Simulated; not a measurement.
# ZrPd4Ag2Cs2, a composed functional: a self-consistent calculation at fixed positions

Program: an electronic-structure code (development build), plane waves with its own PAW datasets. The cell is a known structure type with other elements put in, at an estimated volume. It was generated, and needn't be a real material.

## Input

Lengths are in Å, energies in eV and positions fractional. Keys for the starting density, mixing and convergence are left out.

```yaml
crystal:
  lattice:
    - [5.90453841, 0.0, 0.0]
    - [2.95226921, -6.87895085, 0.0]
    - [0.0, 0.0, -5.91361132]
  atoms:
    - { symbol: Zr, position: [0.0, 0.0, 0.0] }
    - { symbol: Pd, position: [0.13618, 0.21242, 0.24098] }
    - { symbol: Pd, position: [0.86382, 0.78758, 0.24098] }
    - { symbol: Pd, position: [0.3486, 0.78758, 0.75902] }
    - { symbol: Pd, position: [0.6514, 0.21242, 0.75902] }
    - { symbol: Ag, position: [0.0, 0.0, 0.5] }
    - { symbol: Ag, position: [0.5, 0.0, 0.0] }
    - { symbol: Cs, position: [0.5, 0.5, 0.2603] }
    - { symbol: Cs, position: [0.0, 0.5, 0.7397] }
kpoints:
  mp_grid: { grid: [4, 3, 3], shift: [0.5, 0.5, 0.0] }
magnetization:
  spin_polarized: false
scf:
  occupations: { method: fermi_dirac }
  lower_state_search: "off"
hamiltonian:
  pseudopotentials: { kind: paw }
  xc: { exchange: { pbe: 0.18, slater: 0.82 }, correlation: pbesol }
basis:
  ecutwfc: 420
```

## Result

- Free energy: -57280.8903 eV per cell, -6364.5434 eV per atom (its zero depends on the PAW datasets)
- Energy extrapolated to zero smearing: -57280.8350 eV per cell
- Valence electrons: 140
- k-points at the start of the run: 12
- Spin: not polarised

Electrons near each atom are the smooth valence density's integral over a sphere (radii in Å: Zr 1.40, Pd 1.40, Ag 1.40, Cs 1.40). The spheres may overlap, only waves up to 11 Å⁻¹ are summed, and the values aren't ionic charges.

| Atom | Electrons |
|---|---|
| Zr 1 | 10.27 |
| Pd 2 | 17.31 |
| Pd 3 | 17.31 |
| Pd 4 | 17.31 |
| Pd 5 | 17.31 |
| Ag 6 | 18.28 |
| Ag 7 | 18.29 |
| Cs 8 | 6.66 |
| Cs 9 | 6.66 |

Long-wave Fourier components of the smooth valence density, as its integral over the cell times exp(-iG·r), in electrons:

| h k l | d, Å | Re | Im |
|---|---|---|---|
| 0 1 0 | 6.879 | 46.5 | 0.00 |
| 0 0 1 | 5.914 | 12.5 | 0.00 |
| 1 0 0 | 5.426 | 11.7 | 0.00 |
| 1 1 0 | 5.426 | 11.7 | 0.00 |
| 0 1 1 | 4.484 | 9.68 | 0.00 |
| 0 1 -1 | 4.484 | 9.68 | 0.00 |
| 1 0 1 | 3.998 | -22.0 | -25.1 |
| 1 0 -1 | 3.998 | -22.0 | 25.1 |
| 1 1 1 | 3.998 | -22.0 | 25.1 |
| 1 1 -1 | 3.998 | -22.0 | -25.1 |
| 1 2 0 | 3.622 | 5.77 | 0.00 |
| 1 -1 0 | 3.622 | 5.77 | 0.00 |
| 0 2 0 | 3.439 | -3.75 | 0.00 |
| 1 2 1 | 3.089 | -19.6 | 49.4 |

This state isn't known to be the ground state.
